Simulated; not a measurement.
# I6PdRb2, LDA: a self-consistent calculation at fixed positions

Program: an electronic-structure code (development build), plane waves with its own PAW datasets. The cell is strained, with displaced atoms. It was generated, and needn't be a real material.

## Input

Lengths are in Å, energies in eV and positions fractional. Keys for the starting density, mixing and convergence are left out.

```yaml
crystal:
  lattice:
    - [0.008303, 5.616965, 5.593955]
    - [5.614565, 0.003028, 5.59923]
    - [5.606301, 5.613975, 0.011292]
  atoms:
    - { symbol: I, position: [0.754837, 0.233704, 0.231363] }
    - { symbol: I, position: [0.247741, 0.759945, 0.234274] }
    - { symbol: I, position: [0.236478, 0.757553, 0.767234] }
    - { symbol: I, position: [0.763682, 0.238725, 0.764696] }
    - { symbol: I, position: [0.24339, 0.244003, 0.749067] }
    - { symbol: I, position: [0.762897, 0.75725, 0.229127] }
    - { symbol: Pd, position: [0.992478, 0.000593, 0.0013] }
    - { symbol: Rb, position: [0.246225, 0.249213, 0.245214] }
    - { symbol: Rb, position: [0.750251, 0.745041, 0.747035] }
kpoints:
  mp_grid: { grid: [3, 3, 3], shift: [0.0, 0.5, 0.0] }
magnetization:
  spin_polarized: false
scf:
  occupations: { method: gaussian, width: 0.1066 }
  lower_state_search: "off"
hamiltonian:
  pseudopotentials: { kind: paw }
  xc: lda
basis:
  ecutwfc: 420
```

## Result

- Free energy: -57327.9243 eV per cell, -6369.7694 eV per atom (its zero depends on the PAW datasets)
- Energy extrapolated to zero smearing: -57327.9177 eV per cell
- Valence electrons: 138
- k-points at the start of the run: 14
- Spin: not polarised

Electrons near each atom are the smooth valence density's integral over a sphere (radii in Å: I 1.40, Pd 1.40, Rb 1.40). The spheres may overlap, only waves up to 11 Å⁻¹ are summed, and the values aren't ionic charges.

| Atom | Electrons |
|---|---|
| I 1 | 15.10 |
| I 2 | 15.06 |
| I 3 | 15.07 |
| I 4 | 15.08 |
| I 5 | 15.06 |
| I 6 | 15.07 |
| Pd 7 | 17.35 |
| Rb 8 | 7.42 |
| Rb 9 | 7.42 |

Long-wave Fourier components of the smooth valence density, as its integral over the cell times exp(-iG·r), in electrons:

| h k l | d, Å | Re | Im |
|---|---|---|---|
| 1 1 1 | 6.479 | 23.5 | 0.77 |
| 0 1 0 | 6.475 | 21.5 | 0.01 |
| 1 0 0 | 6.466 | 21.4 | 0.69 |
| 0 0 1 | 6.462 | 24.4 | 0.03 |
| 1 0 1 | 5.614 | 30.8 | 3.37 |
| 0 1 1 | 5.606 | 31.0 | 0.39 |
| 1 1 0 | 5.591 | 30.6 | 1.62 |
| 1 1 2 | 3.967 | 0.83 | 3.10 |
| 1 -1 0 | 3.967 | 0.23 | 1.23 |
| 1 2 1 | 3.965 | 0.53 | -2.48 |
| 2 1 1 | 3.964 | 0.04 | 4.93 |
| 0 1 -1 | 3.959 | 0.36 | 2.32 |
| 1 0 -1 | 3.953 | 0.45 | 1.27 |
| 2 1 2 | 3.386 | 12.8 | 1.73 |

This state isn't known to be the ground state.
